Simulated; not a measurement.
# ZrCl3, HSE06: a self-consistent calculation at fixed positions

Program: an electronic-structure code (development build), plane waves with its own PAW datasets. The system is an isolated atom, molecule or cluster in a periodic box.

## Input

Lengths are in Å, energies in eV and positions fractional. Keys for the starting density, mixing and convergence are left out.

```yaml
crystal:
  lattice:
    - [11.801725, 0.0, 0.0]
    - [0.0, 10.876558, 0.0]
    - [0.0, 0.0, 10.900256]
  atoms:
    - { symbol: Zr, position: [0.552341334, 0.495938819, 0.512439592] }
    - { symbol: Cl, position: [0.320294893, 0.451550647, 0.520959329] }
    - { symbol: Cl, position: [0.663864337, 0.652460623, 0.653216188] }
    - { symbol: Cl, position: [0.679705107, 0.347539377, 0.346783812] }
kpoints:
  mp_grid: { grid: [1, 1, 1], shift: [0, 0, 0] }
magnetization:
  spin_polarized: false
scf:
  occupations: { method: fermi_dirac, width: 0.0269 }
hamiltonian:
  pseudopotentials: { kind: paw }
  xc: hse06
basis:
  ecutwfc: 420
```

## Result

- Free energy: -7428.5382 eV per cell, -1857.1346 eV per atom (its zero depends on the PAW datasets)
- Valence electrons: 33
- k-points at the start of the run: 1
- Spin: not polarised

Electrons near each atom are the smooth valence density's integral over a sphere (radii in Å: Zr 1.40, Cl 1.28). The spheres may overlap, only waves up to 11 Å⁻¹ are summed, and the values aren't ionic charges.

| Atom | Electrons |
|---|---|
| Zr 1 | 9.44 |
| Cl 2 | 6.10 |
| Cl 3 | 6.13 |
| Cl 4 | 6.09 |

Long-wave Fourier components of the smooth valence density, as its integral over the cell times exp(-iG·r), in electrons:

| h k l | d, Å | Re | Im |
|---|---|---|---|
| 1 0 0 | 11.802 | -19.5 | 9.33 |
| 0 0 1 | 10.900 | -25.1 | 1.67 |
| 0 1 0 | 10.877 | -25.0 | -2.38 |
| 1 0 1 | 8.007 | 16.5 | -5.51 |
| 1 0 -1 | 8.007 | 14.9 | -2.39 |
| 1 1 0 | 7.998 | 14.3 | -3.57 |
| 1 -1 0 | 7.998 | 17.1 | -4.87 |
| 0 1 1 | 7.699 | 11.8 | 0.65 |
| 0 1 -1 | 7.699 | 28.7 | 3.77 |
| 1 1 1 | 6.448 | -8.68 | -5.66 |
| 1 1 -1 | 6.448 | -15.1 | 6.75 |
| 1 -1 1 | 6.448 | -19.2 | 10.9 |
| 1 -1 -1 | 6.448 | -10.3 | -6.65 |
| 2 0 0 | 5.901 | -3.19 | -10.8 |

This state isn't known to be the ground state.
